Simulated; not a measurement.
# NiS, r2SCAN +U: a self-consistent calculation at fixed positions

Program: an electronic-structure code (development build), plane waves with its own PAW datasets. The cell is a known structure type with other elements put in, at an estimated volume. It was generated, and needn't be a real material.

## Input

Lengths are in Å, energies in eV and positions fractional. Keys for the starting density, mixing and convergence are left out.

```yaml
crystal:
  lattice:
    - [0.0, 2.65245241, 2.65245241]
    - [2.65245241, 0.0, 2.65245241]
    - [2.65245241, 2.65245241, 0.0]
  atoms:
    - { symbol: Ni, position: [0.0, 0.0, 0.0], spin: 2.0 }
    - { symbol: S, position: [0.25, 0.25, 0.25] }
kpoints:
  mp_grid: { grid: [6, 6, 6], shift: [0.0, 0.0, 0.0] }
magnetization:
  spin_polarized: true
scf:
  occupations: { method: fermi_dirac }
hamiltonian:
  pseudopotentials: { kind: paw }
  xc: r2scan
  hubbard:
    projectors: all-electron-ortho-atomic
    sites: [{ species: Ni, l: d, u_eff: 4.86 }]
basis:
  ecutwfc: 500
```

## Result

- Free energy: -6750.5725 eV per cell, -3375.2862 eV per atom (its zero depends on the PAW datasets)
- Energy extrapolated to zero smearing: -6750.5720 eV per cell
- Valence electrons: 24
- k-points at the start of the run: 112 (the crystal's symmetry wasn't imposed)
- Spin: collinear
- Total spin moment of the cell: about 2.0 μB

Electrons near each atom are the smooth valence density's integral over a sphere (radii in Å: Ni 1.38, S 1.32). The spheres may overlap, only waves up to 11 Å⁻¹ are summed, and the values aren't ionic charges. The spin moments are the program's own, from other spheres that don't overlap.

| Atom | Electrons | Spin moment, μB |
|---|---|---|
| Ni 1 | 17.45 | 1.75 |
| S 2 | 5.57 | 0.09 |

Eigenvalues of the Hubbard occupation matrices (spin up; spin down):

- Ni 1 3d: 0.99 1.00 1.00 1.00 1.00; 0.12 0.12 0.99 0.99 0.99

Long-wave Fourier components of the smooth valence density, as the integral over the cell of the density times exp(-iG·r), in electrons:

| h k l | d, Å | Re | Im |
|---|---|---|---|
| 0 0 1 | 3.063 | 13.5 | -2.77 |
| 0 1 0 | 3.063 | 13.5 | -2.81 |
| 1 0 0 | 3.063 | 13.5 | -2.77 |
| 1 1 1 | 3.063 | 13.5 | 2.77 |
| 0 1 1 | 2.652 | 10.5 | -0.03 |
| 1 0 1 | 2.652 | 10.5 | 0.03 |
| 1 1 0 | 2.652 | 10.5 | -0.03 |
| 0 1 -1 | 1.876 | 10.4 | -0.01 |
| 1 0 -1 | 1.876 | 10.5 | 0.00 |
| 1 1 2 | 1.876 | 10.5 | 0.00 |
| 1 -1 0 | 1.876 | 10.4 | 0.01 |
| 1 2 1 | 1.876 | 10.4 | -0.01 |
| 2 1 1 | 1.876 | 10.5 | 0.00 |
| 0 1 2 | 1.599 | 8.46 | 0.05 |

This state isn't known to be the ground state.
